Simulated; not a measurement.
# NdRbO2, PBE: a self-consistent calculation at fixed positions

Program: an electronic-structure code (development build), plane waves with its own PAW datasets. The cell is strained, with displaced atoms. It was generated, and needn't be a real material.

## Input

Lengths are in Å, energies in eV and positions fractional. Keys for the starting density, mixing and convergence are left out.

```yaml
crystal:
  lattice:
    - [1.852346, 3.209936, -0.003887]
    - [-1.848357, 3.207634, 0.002062]
    - [-0.012002, -2.141081, 6.660059]
  atoms:
    - { symbol: Nd, position: [0.486293, 0.495654, 0.496509] }
    - { symbol: Rb, position: [0.996132, 0.022014, 0.003015] }
    - { symbol: O, position: [0.225601, 0.236399, 0.670579] }
    - { symbol: O, position: [0.750934, 0.756232, 0.327338] }
kpoints:
  mp_grid: { grid: [6, 6, 3], shift: [0.5, 0.5, 0.0] }
magnetization:
  spin_polarized: false
scf:
  occupations: { method: fermi_dirac }
  lower_state_search: "off"
hamiltonian:
  pseudopotentials: { kind: paw }
  xc: pbe
basis:
  ecutwfc: 420
```

## Result

- Free energy: -11736.7619 eV per cell, -2934.1905 eV per atom (its zero depends on the PAW datasets)
- Energy extrapolated to zero smearing: -11736.4713 eV per cell
- Valence electrons: 35
- k-points at the start of the run: 54
- Spin: not polarised

Electrons near each atom are the smooth valence density's integral over a sphere (radii in Å: Nd 1.40, Rb 1.40, O 0.95). The spheres may overlap, only waves up to 11 Å⁻¹ are summed, and the values aren't ionic charges.

| Atom | Electrons |
|---|---|
| Nd 1 | 11.58 |
| Rb 2 | 7.48 |
| O 3 | 5.60 |
| O 4 | 5.61 |

Long-wave Fourier components of the smooth valence density, as its integral over the cell times exp(-iG·r), in electrons:

| h k l | d, Å | Re | Im |
|---|---|---|---|
| 0 0 1 | 6.659 | -9.78 | -0.42 |
| 0 0 2 | 3.330 | 6.67 | 0.08 |
| 1 1 -1 | 3.168 | 0.75 | -0.77 |
| 1 0 0 | 3.166 | -1.75 | -0.44 |
| 0 1 0 | 3.165 | -1.98 | -0.79 |
| 1 0 -1 | 3.057 | 2.51 | 0.04 |
| 1 1 0 | 3.054 | 1.79 | -0.61 |
| 0 1 -1 | 3.049 | 2.53 | -0.61 |
| 1 1 -2 | 2.700 | 15.0 | 0.59 |
| 0 1 1 | 2.700 | 16.5 | -0.06 |
| 1 0 1 | 2.695 | 16.4 | 1.21 |
| 1 0 -2 | 2.505 | 4.19 | 0.35 |
| 1 1 1 | 2.501 | 2.67 | -0.63 |
| 0 1 -2 | 2.497 | 4.26 | -0.17 |

This state isn't known to be the ground state.
